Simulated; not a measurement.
# La3Ru3O9, r2SCAN: a self-consistent calculation at fixed positions

Program: an electronic-structure code (development build), plane waves with its own PAW datasets. The cell is a known structure type with other elements put in, then strained and with its atoms displaced. It was generated, and needn't be a real material.

## Input

Lengths are in Å, energies in eV and positions fractional. Keys for the starting density, mixing and convergence are left out.

```yaml
crystal:
  lattice:
    - [3.034619, 5.018513, 0.089199]
    - [-2.746347, 4.852079, -0.022633]
    - [0.043947, -3.242072, 6.913457]
  atoms:
    - { symbol: La, position: [0.013385, 0.002209, 0.013727] }
    - { symbol: Ru, position: [0.47515, 0.514437, 0.501819] }
    - { symbol: La, position: [0.272274, 0.166695, 0.65266] }
    - { symbol: La, position: [0.774697, 0.789993, 0.355963] }
    - { symbol: O, position: [0.50293, 0.49013, 0.003498] }
    - { symbol: O, position: [0.976379, 0.529677, 0.028191] }
    - { symbol: O, position: [0.521488, 0.023032, 0.043319] }
    - { symbol: Ru, position: [0.327713, 0.390329, 0.097477] }
    - { symbol: Ru, position: [0.611924, 0.628415, 0.917286] }
    - { symbol: O, position: [0.72659, 0.24149, 0.665369] }
    - { symbol: O, position: [0.76377, 0.722983, 0.67992] }
    - { symbol: O, position: [0.207063, 0.74651, 0.689289] }
    - { symbol: O, position: [0.287009, 0.784451, 0.333216] }
    - { symbol: O, position: [0.76103, 0.269173, 0.303251] }
    - { symbol: O, position: [0.253125, 0.299783, 0.327232] }
kpoints:
  mp_grid: { grid: [4, 4, 3], shift: [0.0, 0.0, 0.0] }
magnetization:
  spin_polarized: false
scf:
  occupations: { method: tetrahedron }
  lower_state_search: "off"
hamiltonian:
  pseudopotentials: { kind: paw }
  xc: r2scan
basis:
  ecutwfc: 500
```

## Result

- Free energy: -41586.0952 eV per cell, -2772.4063 eV per atom (its zero depends on the PAW datasets)
- Valence electrons: 135
- k-points at the start of the run: 26
- Spin: not polarised

Electrons near each atom are the smooth valence density's integral over a sphere (radii in Å: La 1.40, Ru 1.40, O 0.95). The spheres may overlap, only waves up to 11 Å⁻¹ are summed, and the values aren't ionic charges.

| Atom | Electrons |
|---|---|
| La 1 | 8.05 |
| Ru 2 | 15.52 |
| La 3 | 8.06 |
| La 4 | 8.04 |
| O 5 | 6.16 |
| O 6 | 5.94 |
| O 7 | 5.91 |
| Ru 8 | 16.61 |
| Ru 9 | 16.55 |
| O 10 | 5.65 |
| O 11 | 5.58 |
| O 12 | 5.62 |
| O 13 | 5.70 |
| O 14 | 5.61 |
| O 15 | 5.67 |

Long-wave Fourier components of the smooth valence density, as the integral over the cell of the density times exp(-iG·r), in electrons:

| h k l | d, Å | Re | Im |
|---|---|---|---|
| 0 0 1 | 6.931 | 9.78 | -4.07 |
| 1 0 0 | 5.010 | -26.8 | -3.73 |
| 1 1 -1 | 4.783 | -23.5 | -3.98 |
| 0 1 0 | 4.704 | -26.4 | 2.87 |
| 1 0 -1 | 4.514 | 9.13 | 2.05 |
| 1 1 0 | 4.474 | 9.99 | 2.50 |
| 0 1 -1 | 4.448 | 5.75 | -2.62 |
| 1 0 1 | 3.721 | -8.62 | 0.15 |
| 1 1 -2 | 3.555 | -10.7 | -4.94 |
| 0 1 1 | 3.503 | -13.9 | 1.06 |
| 0 0 2 | 3.466 | 17.0 | -6.33 |
| 0 1 -2 | 3.203 | -2.19 | 3.51 |
| 1 1 1 | 3.197 | 0.72 | 2.26 |
| 1 0 -2 | 3.163 | -3.82 | 1.04 |

This state isn't known to be the ground state.
